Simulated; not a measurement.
# F6CdRh, LDA with spin-orbit coupling: a self-consistent calculation at fixed positions

Program: an electronic-structure code (development build), plane waves with its own PAW datasets. The cell is a known structure type with other elements put in, then strained and with its atoms displaced. It was generated, and needn't be a real material.

## Input

Lengths are in Å, energies in eV and positions fractional. Keys for the starting density, mixing and convergence are left out.

```yaml
crystal:
  lattice:
    - [5.029241, -0.03876, -0.069863]
    - [-2.548188, 4.450058, -0.2046]
    - [-2.591776, 1.235112, 4.900553]
  atoms:
    - { symbol: F, position: [0.253771, 0.12724, 0.717386] }
    - { symbol: F, position: [0.935446, 0.380876, 0.766621] }
    - { symbol: F, position: [0.538071, 0.782659, 0.752345] }
    - { symbol: F, position: [0.798779, 0.975398, 0.239328] }
    - { symbol: F, position: [0.085819, 0.65748, 0.241627] }
    - { symbol: F, position: [0.453477, 0.283742, 0.155754] }
    - { symbol: Cd, position: [0.473116, 0.4633, 0.48005] }
    - { symbol: Rh, position: [0.980334, 0.012412, 0.987775], spin: 1, spin_axis: [-0.45633, 0.21746, 0.86283] }
kpoints:
  mp_grid: { grid: [5, 4, 4], shift: [0.5, 0.5, 0.5] }
magnetization:
  noncollinear: true
  spin_orbit: true
scf:
  occupations: { method: cold, width: 0.0146 }
hamiltonian:
  pseudopotentials: { kind: paw_fr }
  xc: lda
basis:
  ecutwfc: 420
```

## Result

- Free energy: -19158.6863 eV per cell, -2394.8358 eV per atom (its zero depends on the PAW datasets)
- Energy extrapolated to zero smearing: -19158.6863 eV per cell
- Valence electrons: 79
- k-points at the start of the run: 80
- Spin: spinor wavefunctions
- Total spin moment of the cell: about (0.1, 0.7, 0.0) μB

Electrons near each atom are the smooth valence density's integral over a sphere (radii in Å: F 0.96, Cd 1.40, Rh 1.40). The spheres may overlap, only waves up to 11 Å⁻¹ are summed, and the values aren't ionic charges. The spin moments are the program's own, under a smooth weight round each atom that overlaps its neighbours', so an atom can show some of a neighbour's spin and they needn't add up to the total.

| Atom | Electrons | Spin moment (x, y, z), μB |
|---|---|---|
| F 1 | 6.67 | 0.00, 0.01, 0.00 |
| F 2 | 6.67 | 0.00, 0.08, -0.02 |
| F 3 | 6.60 | 0.02, 0.10, 0.02 |
| F 4 | 6.61 | 0.00, 0.03, 0.00 |
| F 5 | 6.64 | 0.00, 0.08, -0.01 |
| F 6 | 6.60 | 0.01, 0.07, 0.02 |
| Cd 7 | 18.70 | 0.00, 0.00, 0.00 |
| Rh 8 | 16.46 | 0.03, 0.42, 0.01 |

Long-wave Fourier components of the smooth valence density, as its integral over the cell times exp(-iG·r), in electrons:

| h k l | d, Å | Re | Im |
|---|---|---|---|
| 0 0 1 | 4.923 | 0.87 | -0.07 |
| 0 1 0 | 4.356 | -0.15 | -7.25 |
| 1 -1 -1 | 4.185 | 2.74 | 3.92 |
| 1 0 0 | 4.076 | -2.17 | -2.47 |
| 1 0 -1 | 3.871 | 21.9 | 4.72 |
| 1 -1 0 | 3.829 | 26.0 | 2.70 |
| 0 1 1 | 3.620 | 27.4 | 2.21 |
| 0 1 -1 | 2.993 | 18.8 | -1.80 |
| 1 -1 -2 | 2.790 | 30.3 | -2.94 |
| 1 0 1 | 2.710 | 22.1 | 3.89 |
| 1 -2 -1 | 2.558 | 6.35 | -6.51 |
| 1 0 -2 | 2.534 | -2.94 | -3.90 |
| 1 1 0 | 2.519 | 12.3 | 7.35 |
| 2 -1 -1 | 2.514 | 3.38 | 3.13 |

This state isn't known to be the ground state.
